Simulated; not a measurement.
# NaRhRb2F6, PBEsol +U: a self-consistent calculation at fixed positions

Program: an electronic-structure code (development build), plane waves with its own PAW datasets. The cell is strained, with displaced atoms. It was generated, and needn't be a real material.

## Input

Lengths are in Å, energies in eV and positions fractional. Keys for the starting density, mixing and convergence are left out.

```yaml
crystal:
  lattice:
    - [-0.055026, 4.336206, 4.360249]
    - [4.340166, -0.037485, 4.342709]
    - [4.315794, 4.294294, -0.013113]
  atoms:
    - { symbol: Na, position: [0.500186, 0.503739, 0.507566] }
    - { symbol: Rh, position: [0.006733, 0.985769, 0.999797] }
    - { symbol: Rb, position: [0.271883, 0.231535, 0.240988] }
    - { symbol: Rb, position: [0.746334, 0.760837, 0.751352] }
    - { symbol: F, position: [0.747459, 0.223839, 0.229773] }
    - { symbol: F, position: [0.241803, 0.769981, 0.238063] }
    - { symbol: F, position: [0.222742, 0.76245, 0.787669] }
    - { symbol: F, position: [0.760051, 0.221124, 0.771892] }
    - { symbol: F, position: [0.221794, 0.23194, 0.780494] }
    - { symbol: F, position: [0.774329, 0.754165, 0.240224] }
kpoints:
  mp_grid: { grid: [4, 4, 4], shift: [0.0, 0.5, 0.5] }
magnetization:
  spin_polarized: true
scf:
  occupations: { method: cold, width: 0.0172 }
hamiltonian:
  pseudopotentials: { kind: paw }
  xc: pbesol
  hubbard:
    projectors: all-electron-ortho-atomic
    sites: [{ species: Rh, l: d, u_eff: 0.79 }]
    double_counting: amf
total_charge: -1
basis:
  ecutwfc: 420
```

## Result

- Free energy: -19051.1003 eV per cell, -1905.1100 eV per atom (its zero depends on the PAW datasets)
- Energy extrapolated to zero smearing: -19051.1003 eV per cell
- Valence electrons: 87
- k-points at the start of the run: 32
- Spin: collinear
- Total spin moment of the cell: about -1.0 μB

Electrons near each atom are the smooth valence density's integral over a sphere (radii in Å: Na 1.40, Rh 1.40, Rb 1.40, F 0.96). The spheres may overlap, only waves up to 11 Å⁻¹ are summed, and the values aren't ionic charges. The spin moments are the program's own, from other spheres that don't overlap.

| Atom | Electrons | Spin moment, μB |
|---|---|---|
| Na 1 | 8.41 | -0.01 |
| Rh 2 | 16.77 | -0.61 |
| Rb 3 | 7.47 | 0.00 |
| Rb 4 | 7.47 | 0.00 |
| F 5 | 6.70 | 0.00 |
| F 6 | 6.72 | -0.06 |
| F 7 | 6.75 | 0.00 |
| F 8 | 6.72 | -0.06 |
| F 9 | 6.72 | -0.03 |
| F 10 | 6.72 | -0.03 |

Eigenvalues of the Hubbard occupation matrices (spin up; spin down):

- Rh 2 4d: 0.23 0.27 0.99 0.99 0.99; 0.29 0.96 0.99 0.99 0.99

Long-wave Fourier components of the smooth valence density, as its integral over the cell times exp(-iG·r), in electrons:

| h k l | d, Å | Re | Im |
|---|---|---|---|
| 1 0 0 | 5.066 | 9.18 | -0.39 |
| 0 1 0 | 5.039 | 12.0 | 1.60 |
| 0 0 1 | 5.001 | 12.1 | 0.08 |
| 1 1 1 | 4.981 | 10.1 | 1.44 |
| 1 1 0 | 4.358 | 21.8 | 2.16 |
| 0 1 1 | 4.355 | 22.4 | -0.07 |
| 1 0 1 | 4.333 | 21.6 | -0.23 |
| 1 -1 0 | 3.100 | 15.3 | -2.53 |
| 1 0 -1 | 3.091 | 16.0 | -3.02 |
| 2 1 1 | 3.074 | 15.0 | 1.07 |
| 0 1 -1 | 3.071 | 15.4 | 0.37 |
| 1 2 1 | 3.070 | 15.6 | -0.51 |
| 1 1 2 | 3.044 | 15.7 | -0.80 |
| 1 -1 -1 | 2.644 | 4.16 | -2.19 |

This state isn't known to be the ground state.
